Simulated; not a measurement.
# Se2N2V2, PBE0: a self-consistent calculation at fixed positions

Program: an electronic-structure code (development build), plane waves with its own PAW datasets. The cell is a known structure type with other elements put in, at an estimated volume. It was generated, and needn't be a real material.

## Input

Lengths are in Å, energies in eV and positions fractional. Keys for the starting density, mixing and convergence are left out.

```yaml
crystal:
  lattice:
    - [1.75688109, 3.04300573, 0.0]
    - [-1.75688109, 3.04300573, 0.0]
    - [0.0, -2.02867049, 8.99330744]
  atoms:
    - { symbol: Se, position: [0.3868, 0.3868, 0.1604] }
    - { symbol: Se, position: [0.6132, 0.6132, 0.8396] }
    - { symbol: "N", position: [0.2039, 0.2039, 0.6117] }
    - { symbol: "N", position: [0.7961, 0.7961, 0.3883] }
    - { symbol: V, position: [0.1194, 0.1194, 0.3582], spin: 2.0 }
    - { symbol: V, position: [0.8806, 0.8806, 0.6418], spin: -2.0 }
kpoints:
  mp_grid: { grid: [6, 6, 2], shift: [0, 0, 0] }
magnetization:
  spin_polarized: true
scf:
  occupations: { method: fermi_dirac }
hamiltonian:
  pseudopotentials: { kind: paw }
  xc: pbe0
basis:
  ecutwfc: 420
```

## Result

- Free energy: -17532.9426 eV per cell, -2922.1571 eV per atom (its zero depends on the PAW datasets)
- Energy extrapolated to zero smearing: -17532.9322 eV per cell
- Valence electrons: 68
- k-points at the start of the run: 26
- Spin: collinear
- Total spin moment of the cell: about 0.4 μB

Electrons near each atom are the smooth valence density's integral over a sphere (radii in Å: Se 1.40, N 1.02, V 1.40). The spheres may overlap, only waves up to 11 Å⁻¹ are summed, and the values aren't ionic charges. The spin moments are the program's own, from other spheres that don't overlap.

| Atom | Electrons | Spin moment, μB |
|---|---|---|
| Se 1 | 14.83 | -0.46 |
| Se 2 | 14.83 | -0.46 |
| N 3 | 4.83 | -0.39 |
| N 4 | 4.83 | -0.40 |
| V 5 | 12.32 | 0.98 |
| V 6 | 12.32 | 0.98 |

Long-wave Fourier components of the smooth valence density, as its integral over the cell times exp(-iG·r), in electrons:

| h k l | d, Å | Re | Im |
|---|---|---|---|
| 0 0 1 | 8.993 | -6.36 | 0.00 |
| 0 0 2 | 4.497 | -14.3 | 0.00 |
| 0 1 0 | 3.024 | -2.38 | 0.00 |
| 1 0 0 | 3.024 | -2.38 | 0.00 |
| 1 1 -1 | 3.024 | -2.38 | 0.00 |
| 0 0 3 | 2.998 | -3.44 | 0.00 |
| 0 1 -1 | 2.968 | -1.32 | 0.00 |
| 1 0 -1 | 2.968 | -1.32 | 0.00 |
| 1 1 0 | 2.968 | -1.32 | 0.00 |
| 0 1 1 | 2.774 | -32.4 | 0.00 |
| 1 0 1 | 2.774 | -32.4 | 0.00 |
| 1 1 -2 | 2.774 | -32.4 | 0.00 |
| 0 1 -2 | 2.651 | 12.0 | 0.00 |
| 1 0 -2 | 2.651 | 12.0 | 0.00 |

This state isn't known to be the ground state. A hybrid can settle in a wrong state on a partly filled d or f shell, so these values are doubtful.
